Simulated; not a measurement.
# Mg4Tl4Y4, a composed functional: a self-consistent calculation at fixed positions

Program: an electronic-structure code (development build), plane waves with its own PAW datasets. The cell is a known structure type with other elements put in, then strained and with its atoms displaced. It was generated, and needn't be a real material.

## Input

Lengths are in Å, energies in eV and positions fractional. Keys for the starting density, mixing and convergence are left out.

```yaml
crystal:
  lattice:
    - [7.393377, -0.038303, 0.216384]
    - [-0.022336, 4.518423, 0.009029]
    - [0.251009, 0.017961, 8.997753]
  atoms:
    - { symbol: Mg, position: [0.185301, 0.258249, 0.087213] }
    - { symbol: Mg, position: [0.357848, 0.749102, 0.544981] }
    - { symbol: Mg, position: [0.655369, 0.263723, 0.435436] }
    - { symbol: Mg, position: [0.839019, 0.764253, 0.936248] }
    - { symbol: Tl, position: [0.285906, 0.259071, 0.351659] }
    - { symbol: Tl, position: [0.20189, 0.671024, 0.834976] }
    - { symbol: Tl, position: [0.780315, 0.162993, 0.134334] }
    - { symbol: Tl, position: [0.726769, 0.695706, 0.652914] }
    - { symbol: "Y", position: [0.039742, 0.256475, 0.664248] }
    - { symbol: "Y", position: [0.50214, 0.746748, 0.202763] }
    - { symbol: "Y", position: [0.51051, 0.277939, 0.833248] }
    - { symbol: "Y", position: [0.96778, 0.728222, 0.361537] }
kpoints:
  mp_grid: { grid: [3, 4, 2], shift: [0.0, 0.0, 0.0] }
magnetization:
  spin_polarized: false
scf:
  occupations: { method: fermi_dirac, width: 0.0173 }
  lower_state_search: "off"
hamiltonian:
  pseudopotentials: { kind: paw }
  xc: { exchange: r2scan, correlation: pbesol }
basis:
  ecutwfc: 500
```

## Result

- Free energy: -69072.6731 eV per cell, -5756.0561 eV per atom (its zero depends on the PAW datasets)
- Energy extrapolated to zero smearing: -69072.6710 eV per cell
- Valence electrons: 136
- k-points at the start of the run: 14
- Spin: not polarised

Electrons near each atom are the smooth valence density's integral over a sphere (radii in Å: Mg 1.40, Tl 1.40, Y 1.40). The spheres may overlap, only waves up to 11 Å⁻¹ are summed, and the values aren't ionic charges.

| Atom | Electrons |
|---|---|
| Mg 1 | 8.97 |
| Mg 2 | 8.99 |
| Mg 3 | 9.00 |
| Mg 4 | 9.03 |
| Tl 5 | 11.65 |
| Tl 6 | 11.59 |
| Tl 7 | 11.57 |
| Tl 8 | 11.60 |
| Y 9 | 8.86 |
| Y 10 | 8.87 |
| Y 11 | 8.80 |
| Y 12 | 8.79 |

Long-wave Fourier components of the smooth valence density, as the integral over the cell of the density times exp(-iG·r), in electrons:

| h k l | d, Å | Re | Im |
|---|---|---|---|
| 0 0 1 | 8.986 | -4.58 | -0.73 |
| 1 0 0 | 7.384 | -1.50 | 0.61 |
| 1 0 1 | 5.872 | 5.93 | 6.02 |
| 1 0 -1 | 5.552 | 5.93 | -1.77 |
| 0 1 0 | 4.518 | -6.66 | -0.21 |
| 0 0 2 | 4.493 | -4.38 | 2.33 |
| 0 1 1 | 4.044 | -11.8 | -11.8 |
| 0 1 -1 | 4.029 | 20.0 | 6.39 |
| 1 0 2 | 3.940 | 11.9 | 1.78 |
| 1 -1 0 | 3.872 | 6.87 | 4.39 |
| 1 1 0 | 3.836 | -4.94 | 8.26 |
| 1 0 -2 | 3.745 | -8.25 | 5.04 |
| 2 0 0 | 3.692 | -19.5 | -0.26 |
| 1 -1 1 | 3.590 | 9.21 | 3.99 |

This state isn't known to be the ground state.
